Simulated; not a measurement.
# NaRhRb2F6, r2SCAN: a self-consistent calculation at fixed positions

Program: an electronic-structure code (development build), plane waves with its own PAW datasets. The cell is strained, with displaced atoms. It was generated, and needn't be a real material.

## Input

Lengths are in Å, energies in eV and positions fractional. Keys for the starting density, mixing and convergence are left out.

```yaml
crystal:
  lattice:
    - [0.032175, 3.794402, 4.122379]
    - [4.473501, -0.276483, 4.431036]
    - [4.252474, 3.882033, -0.055456]
  atoms:
    - { symbol: Na, position: [0.49981, 0.505499, 0.502139] }
    - { symbol: Rh, position: [0.968132, 0.061663, 0.965243] }
    - { symbol: Rb, position: [0.263934, 0.25945, 0.2626] }
    - { symbol: Rb, position: [0.789349, 0.744765, 0.745613] }
    - { symbol: F, position: [0.767245, 0.240881, 0.244684] }
    - { symbol: F, position: [0.200921, 0.780191, 0.237585] }
    - { symbol: F, position: [0.232171, 0.741139, 0.824434] }
    - { symbol: F, position: [0.747441, 0.273125, 0.729976] }
    - { symbol: F, position: [0.218867, 0.246868, 0.782134] }
    - { symbol: F, position: [0.776793, 0.755536, 0.241119] }
kpoints:
  mp_grid: { grid: [4, 4, 4], shift: [0.0, 0.0, 0.0] }
magnetization:
  spin_polarized: false
scf:
  occupations: { method: fermi_dirac }
  lower_state_search: "off"
hamiltonian:
  pseudopotentials: { kind: paw }
  xc: r2scan
basis:
  ecutwfc: 500
```

## Result

- Free energy: -19325.2987 eV per cell, -1932.5299 eV per atom (its zero depends on the PAW datasets)
- Energy extrapolated to zero smearing: -19325.2986 eV per cell
- Valence electrons: 86
- k-points at the start of the run: 36
- Spin: not polarised

Electrons near each atom are the smooth valence density's integral over a sphere (radii in Å: Na 1.40, Rh 1.40, Rb 1.40, F 0.96). The spheres may overlap, only waves up to 11 Å⁻¹ are summed, and the values aren't ionic charges.

| Atom | Electrons |
|---|---|
| Na 1 | 8.72 |
| Rh 2 | 16.73 |
| Rb 3 | 7.48 |
| Rb 4 | 7.48 |
| F 5 | 6.73 |
| F 6 | 6.73 |
| F 7 | 6.71 |
| F 8 | 6.86 |
| F 9 | 6.78 |
| F 10 | 6.70 |

Long-wave Fourier components of the smooth valence density, as its integral over the cell times exp(-iG·r), in electrons:

| h k l | d, Å | Re | Im |
|---|---|---|---|
| 0 1 0 | 5.159 | 5.20 | -4.88 |
| 0 0 1 | 4.824 | 9.46 | 2.13 |
| 1 1 1 | 4.711 | 10.2 | 0.54 |
| 1 0 0 | 4.682 | 12.2 | 2.85 |
| 0 1 1 | 4.338 | 21.7 | -1.99 |
| 1 1 0 | 4.287 | 21.4 | 0.02 |
| 1 0 1 | 3.963 | 20.3 | 0.59 |
| 1 2 1 | 3.138 | 14.5 | -5.13 |
| 0 1 -1 | 3.043 | 12.6 | -0.94 |
| 1 -1 0 | 2.989 | 13.2 | 2.10 |
| 1 0 -1 | 2.968 | 15.5 | -3.74 |
| 1 1 2 | 2.867 | 14.8 | 0.35 |
| 2 1 1 | 2.792 | 13.4 | -4.53 |
| 1 2 0 | 2.688 | -2.78 | -4.77 |

This state isn't known to be the ground state.
